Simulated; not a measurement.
# Pd2O2, PBE: a self-consistent calculation at fixed positions

Program: an electronic-structure code (development build), plane waves with its own PAW datasets. The cell is strained, with displaced atoms. It was generated, and needn't be a real material.

## Input

Lengths are in Å, energies in eV and positions fractional. Keys for the starting density, mixing and convergence are left out.

```yaml
crystal:
  lattice:
    - [5.915093, 0.049804, 0.007993]
    - [0.024902, 2.96292, -0.003381]
    - [0.006928, -0.00586, 5.199859]
  atoms:
    - { symbol: Pd, position: [0.975366, 0.945248, 0.903657] }
    - { symbol: Pd, position: [0.490343, 0.97057, 0.052633] }
    - { symbol: O, position: [0.237486, 0.419031, 0.487389] }
    - { symbol: O, position: [0.754069, 0.483529, 0.50204] }
kpoints:
  mp_grid: { grid: [3, 6, 4], shift: [0.5, 0.5, 0.5] }
magnetization:
  spin_polarized: false
scf:
  occupations: { method: fermi_dirac }
  lower_state_search: "off"
hamiltonian:
  pseudopotentials: { kind: paw }
  xc: pbe
basis:
  ecutwfc: 420
```

## Result

- Free energy: -15067.4692 eV per cell, -3766.8673 eV per atom (its zero depends on the PAW datasets)
- Energy extrapolated to zero smearing: -15067.2609 eV per cell
- Valence electrons: 48
- k-points at the start of the run: 36
- Spin: not polarised

Electrons near each atom are the smooth valence density's integral over a sphere (radii in Å: Pd 1.40, O 0.95). The spheres may overlap, only waves up to 11 Å⁻¹ are summed, and the values aren't ionic charges.

| Atom | Electrons |
|---|---|
| Pd 1 | 16.68 |
| Pd 2 | 16.69 |
| O 3 | 5.11 |
| O 4 | 5.12 |

Long-wave Fourier components of the smooth valence density, as the integral over the cell of the density times exp(-iG·r), in electrons:

| h k l | d, Å | Re | Im |
|---|---|---|---|
| 1 0 0 | 5.914 | 0.41 | 1.51 |
| 0 0 1 | 5.200 | 16.1 | 3.36 |
| 1 0 1 | 3.910 | -4.24 | 13.0 |
| 1 0 -1 | 3.900 | -0.40 | -11.1 |
| 0 1 0 | 2.963 | 14.1 | 3.44 |
| 2 0 0 | 2.957 | 13.8 | 4.43 |
| 1 1 0 | 2.667 | -2.84 | 1.83 |
| 1 -1 0 | 2.631 | 1.00 | -0.96 |
| 0 0 2 | 2.600 | 19.4 | 3.84 |
| 0 1 -1 | 2.577 | 25.8 | 4.40 |
| 2 0 1 | 2.574 | 23.6 | 6.57 |
| 0 1 1 | 2.572 | 22.9 | 9.21 |
| 2 0 -1 | 2.568 | 26.3 | 1.64 |
| 1 0 2 | 2.382 | -4.87 | 14.7 |

This state isn't known to be the ground state.
